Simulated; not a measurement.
# Si2Co2Cr2, a composed functional +U: a self-consistent calculation at fixed positions

Program: an electronic-structure code (development build), plane waves with its own PAW datasets. The cell is a known structure type with other elements put in, then strained and with its atoms displaced. It was generated, and needn't be a real material.

## Input

Lengths are in Å, energies in eV and positions fractional. Keys for the starting density, mixing and convergence are left out.

```yaml
crystal:
  lattice:
    - [3.968221, -0.01851, -0.001085]
    - [-2.000141, 3.470156, -0.005458]
    - [-0.001364, -0.008712, 5.105884]
  atoms:
    - { symbol: Si, position: [0.325985, 0.668663, 0.767243] }
    - { symbol: Si, position: [0.712315, 0.325802, 0.238361] }
    - { symbol: Co, position: [0.402648, 0.664723, 0.208703] }
    - { symbol: Co, position: [0.636082, 0.287536, 0.724383] }
    - { symbol: Cr, position: [0.976667, 0.987208, 0.007945] }
    - { symbol: Cr, position: [0.922582, 0.013657, 0.532405] }
kpoints:
  mp_grid: { grid: [5, 5, 4], shift: [0.0, 0.0, 0.5] }
magnetization:
  spin_polarized: false
scf:
  occupations: { method: fermi_dirac }
  lower_state_search: "off"
hamiltonian:
  pseudopotentials: { kind: paw }
  xc: { exchange: { slater: 0.39, rpw86: 0.61 }, correlation: pbesol }
  hubbard:
    projectors: all-electron-ortho-atomic
    sites:
      - { species: Co, l: d, u: 7.48, j: 0.43 }
      - { species: Cr, l: d, u: 7.35, j: 0.45 }
basis:
  ecutwfc: 420
```

## Result

- Free energy: -18185.6058 eV per cell, -3030.9343 eV per atom (its zero depends on the PAW datasets)
- Energy extrapolated to zero smearing: -18185.5511 eV per cell
- Valence electrons: 70
- k-points at the start of the run: 50
- Spin: not polarised

Electrons near each atom are the smooth valence density's integral over a sphere (radii in Å: Si 1.40, Co 1.39, Cr 1.40). The spheres may overlap, only waves up to 11 Å⁻¹ are summed, and the values aren't ionic charges.

| Atom | Electrons |
|---|---|
| Si 1 | 4.02 |
| Si 2 | 3.90 |
| Co 3 | 17.59 |
| Co 4 | 17.56 |
| Cr 5 | 13.88 |
| Cr 6 | 13.84 |

Eigenvalues of the Hubbard occupation matrices (for one spin):

- Co 3 3d: 0.76 0.79 0.81 0.86 0.92
- Co 4 3d: 0.70 0.76 0.85 0.89 0.92
- Cr 5 3d: 0.12 0.13 0.62 0.84 0.88
- Cr 6 3d: 0.16 0.21 0.32 0.90 0.93

Long-wave Fourier components of the smooth valence density, as its integral over the cell times exp(-iG·r), in electrons:

| h k l | d, Å | Re | Im |
|---|---|---|---|
| 0 0 1 | 5.106 | 2.22 | 2.13 |
| 0 1 0 | 3.461 | 8.86 | -1.60 |
| 1 -1 0 | 3.456 | 7.88 | 9.07 |
| 1 0 0 | 3.429 | -2.02 | 8.86 |
| 0 1 -1 | 2.869 | -21.9 | 1.56 |
| 1 -1 1 | 2.864 | 22.1 | -4.27 |
| 1 -1 -1 | 2.861 | -17.2 | 5.59 |
| 0 1 1 | 2.860 | 19.8 | 10.9 |
| 1 0 -1 | 2.849 | 15.0 | -8.95 |
| 1 0 1 | 2.844 | -15.4 | -3.44 |
| 0 0 2 | 2.553 | -6.45 | -13.6 |
| 0 1 -2 | 2.058 | 18.6 | 1.88 |
| 1 -1 2 | 2.055 | 22.0 | 2.10 |
| 1 -1 -2 | 2.052 | 14.3 | 3.70 |

This state isn't known to be the ground state.
